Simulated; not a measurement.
# N2Cl2Lu, r2SCAN: a self-consistent calculation at fixed positions

Program: an electronic-structure code (development build), plane waves with its own PAW datasets. The cell is a crystal's, with a point defect. It was generated, and needn't be a real material.

## Input

Lengths are in Å, energies in eV and positions fractional. Keys for the starting density, mixing and convergence are left out.

```yaml
crystal:
  lattice:
    - [8.572798, 0.095177, -0.221678]
    - [0.047588, 4.182906, 0.050732]
    - [-0.110839, 0.050732, 4.261477]
  atoms:
    - { symbol: "N", position: [0.969087, 0.902995, 0.049401] }
    - { symbol: "N", position: [0.533009, 0.007965, 0.975439] }
    - { symbol: Cl, position: [0.226826, 0.500775, 0.491769] }
    - { symbol: Cl, position: [0.760328, 0.459953, 0.485185] }
    - { symbol: Lu, position: [0.404787, 0.024132, 0.492832] }
kpoints:
  mp_grid: { grid: [2, 4, 4], shift: [0.5, 0.5, 0.5] }
magnetization:
  spin_polarized: false
scf:
  occupations: { method: fermi_dirac }
  lower_state_search: "off"
hamiltonian:
  pseudopotentials: { kind: paw }
  xc: r2scan
basis:
  ecutwfc: 500
```

## Result

- Free energy: -17673.2908 eV per cell, -3534.6582 eV per atom (its zero depends on the PAW datasets)
- Energy extrapolated to zero smearing: -17673.0614 eV per cell
- Valence electrons: 49
- k-points at the start of the run: 16
- Spin: not polarised

Electrons near each atom are the smooth valence density's integral over a sphere (radii in Å: N 1.02, Cl 1.28, Lu 1.40). The spheres may overlap, only waves up to 11 Å⁻¹ are summed, and the values aren't ionic charges.

| Atom | Electrons |
|---|---|
| N 1 | 3.98 |
| N 2 | 4.39 |
| Cl 3 | 6.26 |
| Cl 4 | 5.91 |
| Lu 5 | 22.75 |

Long-wave Fourier components of the smooth valence density, as its integral over the cell times exp(-iG·r), in electrons:

| h k l | d, Å | Re | Im |
|---|---|---|---|
| 1 0 0 | 8.562 | -18.0 | -11.0 |
| 2 0 0 | 4.281 | 5.07 | 17.8 |
| 0 0 1 | 4.256 | -21.9 | -2.16 |
| 0 1 0 | 4.181 | 17.3 | -2.20 |
| 1 0 -1 | 3.893 | 14.8 | 13.5 |
| 1 1 0 | 3.792 | -18.4 | -4.46 |
| 1 0 1 | 3.734 | 14.2 | 11.2 |
| 1 -1 0 | 3.723 | -16.5 | -13.6 |
| 2 0 -1 | 3.100 | 5.43 | -15.8 |
| 2 1 0 | 3.027 | 20.4 | 17.5 |
| 0 1 1 | 3.021 | -4.06 | 4.45 |
| 2 -1 0 | 2.957 | 16.4 | 14.6 |
| 0 1 -1 | 2.946 | -4.91 | 5.47 |
| 2 0 1 | 2.942 | 7.32 | -15.7 |

This state isn't known to be the ground state.
